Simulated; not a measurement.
# Se4In4, PBE: a self-consistent calculation at fixed positions

Program: an electronic-structure code (development build), plane waves with its own PAW datasets. The cell is strained, with displaced atoms. It was generated, and needn't be a real material.

## Input

Lengths are in Å, energies in eV and positions fractional. Keys for the starting density, mixing and convergence are left out.

```yaml
crystal:
  lattice:
    - [10.731529, -0.195451, 0.229923]
    - [-0.072895, 4.142974, 0.001425]
    - [0.315374, -0.002398, 4.696942]
  atoms:
    - { symbol: Se, position: [0.15895, 0.508277, 0.508667] }
    - { symbol: Se, position: [0.841244, 0.494952, 0.511095] }
    - { symbol: Se, position: [0.339709, 0.982675, 0.016085] }
    - { symbol: Se, position: [0.660156, 0.997636, 0.982853] }
    - { symbol: In, position: [0.387286, 0.507228, 0.613745] }
    - { symbol: In, position: [0.615639, 0.509842, 0.372892] }
    - { symbol: In, position: [0.113258, 0.020981, 0.896287] }
    - { symbol: In, position: [0.882097, 0.013771, 0.104997] }
kpoints:
  mp_grid: { grid: [2, 4, 4], shift: [0.0, 0.0, 0.5] }
magnetization:
  spin_polarized: false
scf:
  occupations: { method: fermi_dirac, width: 0.0735 }
  lower_state_search: "off"
hamiltonian:
  pseudopotentials: { kind: paw }
  xc: pbe
basis:
  ecutwfc: 420
```

## Result

- Free energy: -44270.7435 eV per cell, -5533.8429 eV per atom (its zero depends on the PAW datasets)
- Energy extrapolated to zero smearing: -44270.7435 eV per cell
- Valence electrons: 116
- k-points at the start of the run: 16
- Spin: not polarised

Electrons near each atom are the smooth valence density's integral over a sphere (radii in Å: Se 1.40, In 1.40). The spheres may overlap, only waves up to 11 Å⁻¹ are summed, and the values aren't ionic charges.

| Atom | Electrons |
|---|---|
| Se 1 | 15.02 |
| Se 2 | 14.99 |
| Se 3 | 15.00 |
| Se 4 | 15.03 |
| In 5 | 11.47 |
| In 6 | 11.48 |
| In 7 | 11.50 |
| In 8 | 11.51 |

Long-wave Fourier components of the smooth valence density, as its integral over the cell times exp(-iG·r), in electrons:

| h k l | d, Å | Re | Im |
|---|---|---|---|
| 1 0 0 | 10.687 | 0.09 | 0.41 |
| 2 0 0 | 5.343 | -18.1 | 0.04 |
| 0 0 1 | 4.689 | 1.22 | 1.08 |
| 1 0 1 | 4.441 | 8.20 | 1.67 |
| 1 0 -1 | 4.161 | -19.9 | -0.86 |
| 0 1 0 | 4.141 | -0.15 | 0.80 |
| 1 -1 0 | 3.909 | -1.21 | 3.08 |
| 1 1 0 | 3.816 | 1.72 | -2.71 |
| 2 0 1 | 3.690 | 0.41 | -0.69 |
| 3 0 0 | 3.562 | -0.28 | -0.62 |
| 2 0 -1 | 3.380 | -1.24 | -0.21 |
| 2 -1 0 | 3.331 | -0.31 | 0.89 |
| 2 1 0 | 3.218 | -0.93 | -0.76 |
| 0 1 1 | 3.107 | 68.3 | -1.70 |

This state isn't known to be the ground state.
